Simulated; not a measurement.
# O4H8, r2SCAN: a self-consistent calculation at fixed positions

Program: an electronic-structure code (development build), plane waves with its own PAW datasets. The cell matches entry 1566658 of the Crystallography Open Database, at 1.014 times its volume per atom.

## Input

Lengths are in Å, energies in eV and positions fractional. Keys for the starting density, mixing and convergence are left out.

```yaml
crystal:
  lattice:
    - [0.0, 4.700055, 0.0]
    - [4.700055, 0.0, 0.0]
    - [2.350027, 2.350027, -3.417559]
  atoms:
    - { symbol: O, position: [0.3549, 0.1049, 0.7902] }
    - { symbol: O, position: [0.1049, 0.3549, 0.2902] }
    - { symbol: O, position: [0.6451, 0.8951, 0.2098] }
    - { symbol: O, position: [0.8951, 0.6451, 0.7098] }
    - { symbol: H, position: [0.6069, 0.1932, 0.6136] }
    - { symbol: H, position: [0.1932, 0.2795, 0.1136] }
    - { symbol: H, position: [0.2795, 0.1932, 0.6136] }
    - { symbol: H, position: [0.1932, 0.6069, 0.1136] }
    - { symbol: H, position: [0.3931, 0.8068, 0.3864] }
    - { symbol: H, position: [0.8068, 0.3931, 0.8864] }
    - { symbol: H, position: [0.7205, 0.8068, 0.3864] }
    - { symbol: H, position: [0.8068, 0.7205, 0.8864] }
kpoints:
  mp_grid: { grid: [5, 5, 5], shift: [0.0, 0.0, 0.0] }
magnetization:
  spin_polarized: false
scf:
  occupations: { method: fermi_dirac }
  lower_state_search: "off"
hamiltonian:
  pseudopotentials: { kind: paw }
  xc: r2scan
basis:
  ecutwfc: 500
```

## Result

- Free energy: -2403.8424 eV per cell, -200.3202 eV per atom (its zero depends on the PAW datasets)
- Energy extrapolated to zero smearing: -2403.8424 eV per cell
- Valence electrons: 32
- k-points at the start of the run: 18
- Spin: not polarised

Electrons near each atom are the smooth valence density's integral over a sphere (radii in Å: O 0.95, H 0.66). The spheres may overlap, only waves up to 11 Å⁻¹ are summed, and the values aren't ionic charges.

| Atom | Electrons |
|---|---|
| O 1 | 6.01 |
| O 2 | 6.01 |
| O 3 | 6.01 |
| O 4 | 6.01 |
| H 5 | 1.02 |
| H 6 | 1.02 |
| H 7 | 1.02 |
| H 8 | 1.02 |
| H 9 | 1.02 |
| H 10 | 1.02 |
| H 11 | 1.02 |
| H 12 | 1.02 |

Long-wave Fourier components of the smooth valence density, as the integral over the cell of the density times exp(-iG·r), in electrons:

| h k l | d, Å | Re | Im |
|---|---|---|---|
| 0 1 0 | 3.873 | 1.45 | 0.00 |
| 0 1 1 | 3.873 | 1.45 | 0.00 |
| 1 0 0 | 3.873 | 1.45 | 0.00 |
| 1 0 1 | 3.873 | -1.45 | 0.00 |
| 1 1 0 | 2.383 | -15.7 | 0.00 |
| 1 1 2 | 2.383 | 15.7 | 0.00 |
| 1 -1 1 | 2.383 | 15.7 | 0.00 |
| 1 -1 -1 | 2.383 | -15.7 | 0.00 |
| 0 2 1 | 2.350 | 15.8 | 0.00 |
| 2 0 1 | 2.350 | -15.8 | 0.00 |
| 0 1 2 | 2.050 | 1.77 | 0.00 |
| 0 1 -1 | 2.050 | 1.77 | 0.00 |
| 1 0 2 | 2.050 | 1.77 | 0.00 |
| 1 0 -1 | 2.050 | -1.77 | 0.00 |

This state isn't known to be the ground state.
